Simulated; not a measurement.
# SGa2Au2, a composed functional: a self-consistent calculation at fixed positions

Program: an electronic-structure code (development build), plane waves with its own PAW datasets. The cell is a known structure type with other elements put in, then strained and with its atoms displaced. It was generated, and needn't be a real material.

## Input

Lengths are in Å, energies in eV and positions fractional. Keys for the starting density, mixing and convergence are left out.

```yaml
crystal:
  lattice:
    - [0.016399, 4.236289, 0.005163]
    - [4.223925, 0.016399, -0.004431]
    - [2.125469, 2.120159, -5.112174]
  atoms:
    - { symbol: S, position: [0.991735, 0.002009, 0.006529] }
    - { symbol: Ga, position: [0.417376, 0.412895, 0.20541] }
    - { symbol: Ga, position: [0.652062, 0.584064, 0.794589] }
    - { symbol: Au, position: [0.71024, 0.236438, 0.519711] }
    - { symbol: Au, position: [0.265776, 0.71254, 0.513569] }
kpoints:
  mp_grid: { grid: [5, 5, 4], shift: [0.0, 0.5, 0.5] }
magnetization:
  spin_polarized: false
scf:
  occupations: { method: fermi_dirac, width: 0.0173 }
  lower_state_search: "off"
hamiltonian:
  pseudopotentials: { kind: paw }
  xc: { exchange: r2scan, correlation: pbesol }
basis:
  ecutwfc: 500
```

## Result

- Free energy: -34853.0943 eV per cell, -6970.6189 eV per atom (its zero depends on the PAW datasets)
- Energy extrapolated to zero smearing: -34853.0932 eV per cell
- Valence electrons: 70
- k-points at the start of the run: 50
- Spin: not polarised

Electrons near each atom are the smooth valence density's integral over a sphere (radii in Å: S 1.32, Ga 1.40, Au 1.40). The spheres may overlap, only waves up to 11 Å⁻¹ are summed, and the values aren't ionic charges.

| Atom | Electrons |
|---|---|
| S 1 | 5.12 |
| Ga 2 | 12.34 |
| Ga 3 | 12.45 |
| Au 4 | 17.96 |
| Au 5 | 17.99 |

Long-wave Fourier components of the smooth valence density, as its integral over the cell times exp(-iG·r), in electrons:

| h k l | d, Å | Re | Im |
|---|---|---|---|
| 0 0 1 | 5.112 | -20.8 | 3.13 |
| 1 0 0 | 3.917 | -15.9 | 3.11 |
| 1 0 1 | 3.910 | -8.88 | 3.67 |
| 0 1 1 | 3.907 | -8.52 | -0.20 |
| 0 1 0 | 3.901 | -15.9 | -0.55 |
| 1 1 1 | 3.003 | -2.76 | -6.86 |
| 1 -1 0 | 2.979 | -2.61 | -1.94 |
| 1 0 -1 | 2.659 | 13.2 | -0.68 |
| 0 1 2 | 2.655 | 7.21 | -0.02 |
| 1 0 2 | 2.652 | 3.59 | -0.68 |
| 0 1 -1 | 2.650 | 7.38 | 0.42 |
| 1 1 0 | 2.589 | 26.3 | 3.81 |
| 1 1 2 | 2.589 | 26.4 | -0.39 |
| 1 -1 -1 | 2.578 | 22.7 | 0.30 |

This state isn't known to be the ground state.
